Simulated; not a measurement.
# V2Ni2Li2O8, a composed functional: a self-consistent calculation at fixed positions

Program: an electronic-structure code (development build), plane waves with its own PAW datasets. The cell is a known structure type with other elements put in, at an estimated volume. It was generated, and needn't be a real material.

## Input

Lengths are in Å, energies in eV and positions fractional. Keys for the starting density, mixing and convergence are left out.

```yaml
crystal:
  lattice:
    - [0.0, 5.79497958, 0.0]
    - [5.63738828, 0.0, 0.0]
    - [2.81869414, 2.89748979, -4.3636897]
  atoms:
    - { symbol: V, position: [0.637, 0.387, 0.226] }
    - { symbol: V, position: [0.363, 0.613, 0.774] }
    - { symbol: Ni, position: [0.0, 0.0, 0.0] }
    - { symbol: Ni, position: [0.5, 0.0, 0.0] }
    - { symbol: Li, position: [0.0, 0.0, 0.5] }
    - { symbol: Li, position: [0.0, 0.5, 0.5] }
    - { symbol: O, position: [0.285, 0.275, 0.45] }
    - { symbol: O, position: [0.765, 0.275, 0.45] }
    - { symbol: O, position: [0.715, 0.725, 0.55] }
    - { symbol: O, position: [0.235, 0.725, 0.55] }
    - { symbol: O, position: [0.25, 0.23, 0.0] }
    - { symbol: O, position: [0.25, 0.77, 0.0] }
    - { symbol: O, position: [0.75, 0.23, 0.0] }
    - { symbol: O, position: [0.75, 0.77, 0.0] }
kpoints:
  mp_grid: { grid: [4, 4, 4], shift: [0.0, 0.0, 0.0] }
magnetization:
  spin_polarized: false
scf:
  occupations: { method: fermi_dirac }
  lower_state_search: "off"
hamiltonian:
  pseudopotentials: { kind: paw }
  xc: { exchange: { b88: 0.62, rpw86: 0.38 }, correlation: pbesol }
basis:
  ecutwfc: 420
```

## Result

- Free energy: -22568.6749 eV per cell, -1612.0482 eV per atom (its zero depends on the PAW datasets)
- Energy extrapolated to zero smearing: -22568.5371 eV per cell
- Valence electrons: 116
- k-points at the start of the run: 18
- Spin: not polarised

Electrons near each atom are the smooth valence density's integral over a sphere (radii in Å: V 1.40, Ni 1.38, Li 1.40, O 0.95). The spheres may overlap, only waves up to 11 Å⁻¹ are summed, and the values aren't ionic charges.

| Atom | Electrons |
|---|---|
| V 1 | 14.28 |
| V 2 | 14.28 |
| Ni 3 | 17.96 |
| Ni 4 | 17.96 |
| Li 5 | 3.28 |
| Li 6 | 3.28 |
| O 7 | 5.69 |
| O 8 | 5.69 |
| O 9 | 5.69 |
| O 10 | 5.69 |
| O 11 | 5.73 |
| O 12 | 5.73 |
| O 13 | 5.73 |
| O 14 | 5.73 |

Long-wave Fourier components of the smooth valence density, as its integral over the cell times exp(-iG·r), in electrons:

| h k l | d, Å | Re | Im |
|---|---|---|---|
| 1 0 0 | 4.828 | -10.3 | 0.00 |
| 1 0 1 | 4.828 | 10.3 | 0.00 |
| 0 1 0 | 4.735 | 15.1 | 0.00 |
| 0 1 1 | 4.735 | 15.1 | 0.00 |
| 0 0 1 | 4.364 | 30.2 | 0.00 |
| 1 1 0 | 2.965 | 16.3 | 0.00 |
| 1 1 2 | 2.965 | -16.3 | 0.00 |
| 1 -1 1 | 2.965 | -16.3 | 0.00 |
| 1 -1 -1 | 2.965 | 16.3 | 0.00 |
| 2 0 1 | 2.897 | 6.93 | 0.00 |
| 0 2 1 | 2.819 | 38.8 | 0.00 |
| 1 0 2 | 2.600 | 15.0 | 0.00 |
| 1 0 -1 | 2.600 | -15.0 | 0.00 |
| 0 1 2 | 2.585 | 42.1 | 0.00 |

This state isn't known to be the ground state.
